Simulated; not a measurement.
# O6K, r2SCAN: a self-consistent calculation at fixed positions

Program: an electronic-structure code (development build), plane waves with its own PAW datasets. The system is an isolated atom, molecule or cluster in a periodic box.

## Input

Lengths are in Å, energies in eV and positions fractional. Keys for the starting density, mixing and convergence are left out.

```yaml
crystal:
  lattice:
    - [16.043724, 0.0, 0.0]
    - [0.0, 15.32973, 0.0]
    - [0.0, 0.0, 17.735568]
  atoms:
    - { symbol: O, position: [0.369403044, 0.415662138, 0.601667795] }
    - { symbol: O, position: [0.500970634, 0.452554113, 0.331333434] }
    - { symbol: O, position: [0.633726766, 0.383332695, 0.429598686] }
    - { symbol: O, position: [0.366273234, 0.616667305, 0.563416046] }
    - { symbol: O, position: [0.493516002, 0.548901435, 0.668666566] }
    - { symbol: K, position: [0.495577615, 0.49959745, 0.503425627] }
    - { symbol: O, position: [0.633086429, 0.585848433, 0.394212585] }
kpoints:
  mp_grid: { grid: [1, 1, 1], shift: [0.0, 0.0, 0.0] }
magnetization:
  spin_polarized: true
scf:
  occupations: { method: fermi_dirac }
hamiltonian:
  pseudopotentials: { kind: paw }
  xc: r2scan
basis:
  ecutwfc: 500
```

## Result

- Free energy: -4925.8092 eV per cell, -703.6870 eV per atom (its zero depends on the PAW datasets)
- Energy extrapolated to zero smearing: -4925.7387 eV per cell
- Valence electrons: 45
- k-points at the start of the run: 1
- Spin: collinear
- Total spin moment of the cell: about 11.0 μB

Electrons near each atom are the smooth valence density's integral over a sphere (radii in Å: O 0.95, K 1.40). The spheres may overlap, only waves up to 11 Å⁻¹ are summed, and the values aren't ionic charges. The spin moments are the program's own, from other spheres that don't overlap.

| Atom | Electrons | Spin moment, μB |
|---|---|---|
| O 1 | 5.10 | 1.78 |
| O 2 | 5.09 | 1.78 |
| O 3 | 5.09 | 1.78 |
| O 4 | 5.10 | 1.76 |
| O 5 | 5.10 | 1.77 |
| K 6 | 7.78 | -0.01 |
| O 7 | 5.08 | 1.83 |

Long-wave Fourier components of the smooth valence density, as its integral over the cell times exp(-iG·r), in electrons:

| h k l | d, Å | Re | Im |
|---|---|---|---|
| 0 0 1 | 17.736 | -34.7 | -0.16 |
| 1 0 0 | 16.044 | -36.4 | -0.40 |
| 0 1 0 | 15.330 | -39.0 | 0.08 |
| 1 0 1 | 11.898 | 36.8 | 0.46 |
| 1 0 -1 | 11.898 | 18.3 | 0.44 |
| 0 1 1 | 11.598 | 27.1 | 0.01 |
| 0 1 -1 | 11.598 | 32.5 | -0.15 |
| 1 1 0 | 11.084 | 33.7 | 0.38 |
| 1 -1 0 | 11.084 | 30.6 | 0.44 |
| 1 1 1 | 9.399 | -30.7 | -0.36 |
| 1 1 -1 | 9.399 | -21.4 | -0.46 |
| 1 -1 1 | 9.399 | -32.4 | -0.43 |
| 1 -1 -1 | 9.399 | -12.0 | -0.45 |
| 0 0 2 | 8.868 | 12.6 | 0.04 |

This state isn't known to be the ground state.
